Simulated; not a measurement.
# Cu2Ag2Se2H, PBE: a self-consistent calculation at fixed positions

Program: an electronic-structure code (development build), plane waves with its own PAW datasets. The cell is a crystal's, with a point defect. It was generated, and needn't be a real material.

## Input

Lengths are in Å, energies in eV and positions fractional. Keys for the starting density, mixing and convergence are left out.

```yaml
crystal:
  lattice:
    - [4.291234, 0.046687, 0.00589]
    - [0.046289, 4.266692, -0.006765]
    - [0.009054, -0.010489, 6.612603]
  atoms:
    - { symbol: Cu, position: [0.248052, 0.751806, 0.104254], spin: 1, spin_axis: [-0.51309, -0.40613, 0.75617] }
    - { symbol: Cu, position: [0.745718, 0.249275, 0.89942], spin: 1, spin_axis: [0.01469, 0.51835, -0.85504] }
    - { symbol: Ag, position: [0.249449, 0.24673, 0.4517] }
    - { symbol: Ag, position: [0.755278, 0.747562, 0.554327] }
    - { symbol: Se, position: [0.251334, 0.247485, 0.870808] }
    - { symbol: Se, position: [0.743948, 0.748616, 0.131605] }
    - { symbol: H, position: [0.231416, 0.764947, 0.728053] }
kpoints:
  mp_grid: { grid: [4, 4, 3], shift: [0.0, 0.0, 0.5] }
magnetization:
  noncollinear: true
  spin_orbit: false
scf:
  occupations: { method: fermi_dirac }
hamiltonian:
  pseudopotentials: { kind: paw }
  xc: pbe
basis:
  ecutwfc: 420
```

## Result

- Free energy: -39381.9612 eV per cell, -5625.9945 eV per atom (its zero depends on the PAW datasets)
- Energy extrapolated to zero smearing: -39381.9088 eV per cell
- Valence electrons: 109
- k-points at the start of the run: 26
- Spin: spinor wavefunctions, with every site's spin moment under 0.01 μB

Electrons near each atom are the smooth valence density's integral over a sphere (radii in Å: Cu 1.40, Ag 1.40, Se 1.40, H 0.66). The spheres may overlap, only waves up to 11 Å⁻¹ are summed, and the values aren't ionic charges.

| Atom | Electrons |
|---|---|
| Cu 1 | 18.95 |
| Cu 2 | 18.95 |
| Ag 3 | 17.88 |
| Ag 4 | 17.90 |
| Se 5 | 15.35 |
| Se 6 | 15.39 |
| H 7 | 0.51 |

Long-wave Fourier components of the smooth valence density, as its integral over the cell times exp(-iG·r), in electrons:

| h k l | d, Å | Re | Im |
|---|---|---|---|
| 0 0 1 | 6.613 | 15.5 | 1.03 |
| 1 0 0 | 4.290 | -0.18 | -0.77 |
| 0 1 0 | 4.266 | 0.51 | 0.84 |
| 1 0 1 | 3.604 | -10.4 | 0.53 |
| 1 0 -1 | 3.595 | 8.24 | 0.26 |
| 0 1 -1 | 3.590 | -26.5 | -0.33 |
| 0 1 1 | 3.579 | 26.8 | -0.22 |
| 0 0 2 | 3.306 | 27.7 | -1.23 |
| 1 1 0 | 3.058 | -17.6 | -0.18 |
| 1 -1 0 | 2.993 | 17.1 | -1.58 |
| 1 1 -1 | 2.776 | 31.6 | 0.05 |
| 1 1 1 | 2.776 | 30.1 | 0.05 |
| 1 -1 1 | 2.731 | -29.8 | 0.27 |
| 1 -1 -1 | 2.722 | -31.1 | 0.27 |

This state isn't known to be the ground state.
